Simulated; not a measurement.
# Pt6Y2, PBE: a self-consistent calculation at fixed positions

Program: an electronic-structure code (development build), plane waves with its own PAW datasets. The cell is strained, with displaced atoms. It was generated, and needn't be a real material.

## Input

Lengths are in Å, energies in eV and positions fractional. Keys for the starting density, mixing and convergence are left out.

```yaml
crystal:
  lattice:
    - [7.950368, -0.055341, 0.04073]
    - [-0.02767, 4.04686, 0.002291]
    - [0.020365, 0.002291, 4.029285]
  atoms:
    - { symbol: Pt, position: [0.003145, 0.474742, 0.522383] }
    - { symbol: Pt, position: [0.486278, 0.500977, 0.519908] }
    - { symbol: Pt, position: [0.262275, 0.98686, 0.486983] }
    - { symbol: Pt, position: [0.750065, 0.99945, 0.49547] }
    - { symbol: Pt, position: [0.259644, 0.504729, 0.007456] }
    - { symbol: Pt, position: [0.744915, 0.521248, 0.009924] }
    - { symbol: "Y", position: [0.9991, 0.990692, 0.984435] }
    - { symbol: "Y", position: [0.502431, 0.008014, 0.022073] }
kpoints:
  mp_grid: { grid: [3, 5, 5], shift: [0.5, 0.5, 0.5] }
magnetization:
  spin_polarized: false
scf:
  occupations: { method: fermi_dirac }
  lower_state_search: "off"
hamiltonian:
  pseudopotentials: { kind: paw }
  xc: pbe
basis:
  ecutwfc: 420
```

## Result

- Free energy: -82842.3143 eV per cell, -10355.2893 eV per atom (its zero depends on the PAW datasets)
- Energy extrapolated to zero smearing: -82842.2204 eV per cell
- Valence electrons: 130
- k-points at the start of the run: 38
- Spin: not polarised

Electrons near each atom are the smooth valence density's integral over a sphere (radii in Å: Pt 1.40, Y 1.40). The spheres may overlap, only waves up to 11 Å⁻¹ are summed, and the values aren't ionic charges.

| Atom | Electrons |
|---|---|
| Pt 1 | 17.10 |
| Pt 2 | 17.20 |
| Pt 3 | 17.19 |
| Pt 4 | 17.12 |
| Pt 5 | 17.18 |
| Pt 6 | 17.12 |
| Y 7 | 9.27 |
| Y 8 | 9.39 |

Long-wave Fourier components of the smooth valence density, as its integral over the cell times exp(-iG·r), in electrons:

| h k l | d, Å | Re | Im |
|---|---|---|---|
| 1 0 0 | 7.949 | -2.76 | -1.48 |
| 0 1 0 | 4.047 | -12.6 | 1.36 |
| 0 0 1 | 4.029 | -12.6 | 0.33 |
| 2 0 0 | 3.975 | -12.7 | 4.46 |
| 1 -1 0 | 3.627 | 0.63 | 3.16 |
| 1 0 1 | 3.609 | -0.52 | 3.25 |
| 1 1 0 | 3.586 | -0.07 | 0.09 |
| 1 0 -1 | 3.579 | 0.07 | -0.50 |
| 0 1 1 | 2.857 | -10.6 | -0.55 |
| 2 -1 0 | 2.855 | -10.3 | 3.66 |
| 0 1 -1 | 2.853 | -11.3 | 5.38 |
| 2 0 1 | 2.844 | -10.5 | 2.34 |
| 2 1 0 | 2.816 | -10.6 | -4.50 |
| 2 0 -1 | 2.815 | -10.4 | -7.14 |

This state isn't known to be the ground state.
